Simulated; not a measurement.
# B2Cs2S4, PBE: a self-consistent calculation at fixed positions

Program: an electronic-structure code (development build), plane waves with its own PAW datasets. The cell is a known structure type with other elements put in, at an estimated volume. It was generated, and needn't be a real material.

## Input

Lengths are in Å, energies in eV and positions fractional. Keys for the starting density, mixing and convergence are left out.

```yaml
crystal:
  lattice:
    - [3.527675, 5.802047, 0.0]
    - [3.527675, -5.802047, 0.0]
    - [2.191518, 0.0, -5.162887]
  atoms:
    - { symbol: B, position: [0.9967, 0.0033, 0.75] }
    - { symbol: B, position: [0.0033, 0.9967, 0.25] }
    - { symbol: Cs, position: [0.3547, 0.6453, 0.75] }
    - { symbol: Cs, position: [0.6453, 0.3547, 0.25] }
    - { symbol: S, position: [0.28, 0.08, 0.908] }
    - { symbol: S, position: [0.92, 0.72, 0.592] }
    - { symbol: S, position: [0.72, 0.92, 0.092] }
    - { symbol: S, position: [0.08, 0.28, 0.408] }
kpoints:
  mp_grid: { grid: [3, 3, 4], shift: [0.0, 0.0, 0.5] }
magnetization:
  spin_polarized: false
scf:
  occupations: { method: cold, width: 0.2419 }
  lower_state_search: "off"
hamiltonian:
  pseudopotentials: { kind: paw }
  xc: pbe
basis:
  ecutwfc: 420
```

## Result

- Free energy: -15266.3284 eV per cell, -1908.2911 eV per atom (its zero depends on the PAW datasets)
- Energy extrapolated to zero smearing: -15266.3284 eV per cell
- Valence electrons: 48
- k-points at the start of the run: 12
- Spin: not polarised

Electrons near each atom are the smooth valence density's integral over a sphere (radii in Å: B 1.15, Cs 1.40, S 1.32). The spheres may overlap, only waves up to 11 Å⁻¹ are summed, and the values aren't ionic charges.

| Atom | Electrons |
|---|---|
| B 1 | 2.43 |
| B 2 | 2.43 |
| Cs 3 | 6.70 |
| Cs 4 | 6.70 |
| S 5 | 5.28 |
| S 6 | 5.28 |
| S 7 | 5.28 |
| S 8 | 5.28 |

Long-wave Fourier components of the smooth valence density, as its integral over the cell times exp(-iG·r), in electrons:

| h k l | d, Å | Re | Im |
|---|---|---|---|
| 1 -1 0 | 5.802 | 7.46 | 0.00 |
| 0 1 0 | 5.667 | 3.45 | 0.00 |
| 1 0 0 | 5.667 | 3.45 | 0.00 |
| 0 1 1 | 4.696 | -3.18 | 0.00 |
| 1 0 1 | 4.696 | 3.18 | 0.00 |
| 1 -1 1 | 3.857 | -1.07 | 0.00 |
| 1 -1 -1 | 3.857 | 1.07 | 0.00 |
| 1 -2 0 | 3.323 | 7.64 | 0.00 |
| 2 -1 0 | 3.323 | 7.64 | 0.00 |
| 0 1 -1 | 3.298 | 12.8 | 0.00 |
| 1 0 -1 | 3.298 | -12.8 | 0.00 |
| 1 1 0 | 3.247 | 2.30 | 0.00 |
| 1 -2 -1 | 3.090 | 3.18 | 0.00 |
| 2 -1 1 | 3.090 | -3.18 | 0.00 |

This state isn't known to be the ground state.
